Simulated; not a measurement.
# Cu4Sc4O8, PBE +U: a self-consistent calculation at fixed positions

Program: an electronic-structure code (development build), plane waves with its own PAW datasets. The cell matches entry 4000158 of the Crystallography Open Database, at 0.962 times its volume per atom.

## Input

Lengths are in Å, energies in eV and positions fractional. Keys for the starting density, mixing and convergence are left out.

```yaml
crystal:
  lattice:
    - [3.17524299, 0.0, 0.0]
    - [-3.17534171, 5.4998581, 0.0]
    - [0.0, 0.0, 11.26272371]
  atoms:
    - { symbol: Cu, position: [0.3333, 0.33335, 0.25] }
    - { symbol: Cu, position: [0.3333, 0.83335, 0.25] }
    - { symbol: Cu, position: [0.6666, 0.16665, 0.75] }
    - { symbol: Cu, position: [0.6666, 0.66665, 0.75] }
    - { symbol: Sc, position: [0.0, 0.0, 0.0] }
    - { symbol: Sc, position: [0.0, 0.5, 0.0] }
    - { symbol: Sc, position: [0.0, 0.0, 0.5] }
    - { symbol: Sc, position: [0.0, 0.5, 0.5] }
    - { symbol: O, position: [0.3333, 0.33335, 0.08943] }
    - { symbol: O, position: [0.3333, 0.83335, 0.08943] }
    - { symbol: O, position: [0.6666, 0.16665, 0.58943] }
    - { symbol: O, position: [0.6666, 0.66665, 0.58943] }
    - { symbol: O, position: [0.3333, 0.33335, 0.41057] }
    - { symbol: O, position: [0.3333, 0.83335, 0.41057] }
    - { symbol: O, position: [0.6667, 0.1667, 0.91057] }
    - { symbol: O, position: [0.6667, 0.6667, 0.91057] }
kpoints:
  mp_grid: { grid: [7, 4, 2], shift: [0.5, 0.0, 0.0] }
magnetization:
  spin_polarized: true
scf:
  occupations: { method: fermi_dirac, width: 0.0466 }
hamiltonian:
  pseudopotentials: { kind: paw }
  xc: pbe
  hubbard:
    projectors: all-electron-ortho-atomic
    sites: [{ species: Cu, l: d, u_eff: 2.87 }]
basis:
  ecutwfc: 420
```

## Result

- Free energy: -39599.5886 eV per cell, -2474.9743 eV per atom (its zero depends on the PAW datasets)
- Energy extrapolated to zero smearing: -39599.5886 eV per cell
- Valence electrons: 168
- k-points at the start of the run: 30
- Spin: collinear, with every site's spin moment under 0.01 μB

Electrons near each atom are the smooth valence density's integral over a sphere (radii in Å: Cu 1.40, Sc 1.40, O 0.95). The spheres may overlap, only waves up to 11 Å⁻¹ are summed, and the values aren't ionic charges.

| Atom | Electrons |
|---|---|
| Cu 1 | 19.17 |
| Cu 2 | 19.17 |
| Cu 3 | 19.17 |
| Cu 4 | 19.17 |
| Sc 5 | 10.12 |
| Sc 6 | 10.12 |
| Sc 7 | 10.12 |
| Sc 8 | 10.12 |
| O 9 | 5.81 |
| O 10 | 5.81 |
| O 11 | 5.81 |
| O 12 | 5.81 |
| O 13 | 5.81 |
| O 14 | 5.81 |
| O 15 | 5.81 |
| O 16 | 5.81 |

Long-wave Fourier components of the smooth valence density, as its integral over the cell times exp(-iG·r), in electrons:

| h k l | d, Å | Re | Im |
|---|---|---|---|
| 0 0 2 | 5.631 | -14.3 | 0.00 |
| 0 0 4 | 2.816 | 59.2 | 0.00 |
| 0 2 0 | 2.750 | -21.6 | 0.00 |
| 1 -2 0 | 2.750 | -21.6 | -0.01 |
| 1 0 0 | 2.750 | -21.6 | -0.01 |
| 0 2 1 | 2.671 | 62.9 | 0.00 |
| 0 2 -1 | 2.671 | -62.9 | 0.00 |
| 1 -2 1 | 2.671 | 62.9 | 0.02 |
| 1 -2 -1 | 2.671 | -62.9 | -0.02 |
| 1 0 1 | 2.671 | -62.9 | -0.02 |
| 1 0 -1 | 2.671 | 62.9 | 0.02 |
| 0 2 2 | 2.471 | 40.7 | 0.00 |
| 0 2 -2 | 2.471 | 40.7 | 0.00 |
| 1 -2 2 | 2.471 | 40.7 | 0.01 |

This state isn't known to be the ground state.
